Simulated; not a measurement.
# Cl4Zn, PBE: a self-consistent calculation at fixed positions

Program: an electronic-structure code (development build), plane waves with its own PAW datasets. The system is an isolated atom, molecule or cluster in a periodic box.

## Input

Lengths are in Å, energies in eV and positions fractional. Keys for the starting density, mixing and convergence are left out.

```yaml
crystal:
  lattice:
    - [13.08998, 0.0, 0.0]
    - [0.0, 13.152536, 0.0]
    - [0.0, 0.0, 12.534677]
  atoms:
    - { symbol: Cl, position: [0.634038711, 0.549214996, 0.592539456] }
    - { symbol: Zn, position: [0.496913921, 0.508585511, 0.50475662] }
    - { symbol: Cl, position: [0.522379748, 0.364220703, 0.397977777] }
    - { symbol: Cl, position: [0.454875478, 0.635779297, 0.382173873] }
    - { symbol: Cl, position: [0.365961289, 0.481941335, 0.617826127] }
kpoints:
  mp_grid: { grid: [1, 1, 1], shift: [0.0, 0.0, 0.0] }
magnetization:
  spin_polarized: false
scf:
  occupations: { method: cold, width: 0.0399 }
  lower_state_search: "off"
hamiltonian:
  pseudopotentials: { kind: paw }
  xc: pbe
basis:
  ecutwfc: 420
```

## Result

- Free energy: -7637.4698 eV per cell, -1527.4940 eV per atom (its zero depends on the PAW datasets)
- Energy extrapolated to zero smearing: -7637.4634 eV per cell
- Valence electrons: 40
- k-points at the start of the run: 1
- Spin: not polarised

Electrons near each atom are the smooth valence density's integral over a sphere (radii in Å: Cl 1.28, Zn 1.40). The spheres may overlap, only waves up to 11 Å⁻¹ are summed, and the values aren't ionic charges.

| Atom | Electrons |
|---|---|
| Cl 1 | 6.09 |
| Zn 2 | 11.44 |
| Cl 3 | 6.01 |
| Cl 4 | 6.01 |
| Cl 5 | 6.05 |

Long-wave Fourier components of the smooth valence density, as its integral over the cell times exp(-iG·r), in electrons:

| h k l | d, Å | Re | Im |
|---|---|---|---|
| 0 1 0 | 13.152 | -33.6 | 1.92 |
| 1 0 0 | 13.090 | -33.8 | -1.17 |
| 0 0 1 | 12.535 | -32.5 | 0.01 |
| 1 1 0 | 9.278 | 28.1 | -0.27 |
| 1 -1 0 | 9.278 | 28.0 | 2.31 |
| 0 1 1 | 9.074 | 27.5 | -4.04 |
| 0 1 -1 | 9.074 | 28.0 | 1.23 |
| 1 0 1 | 9.053 | 27.7 | 2.77 |
| 1 0 -1 | 9.053 | 27.9 | -2.05 |
| 1 1 1 | 7.457 | -23.6 | -1.61 |
| 1 1 -1 | 7.457 | -23.3 | 2.80 |
| 1 -1 1 | 7.457 | -24.0 | 1.39 |
| 1 -1 -1 | 7.457 | -23.2 | -3.82 |
| 0 2 0 | 6.576 | 19.9 | -3.30 |

This state isn't known to be the ground state.
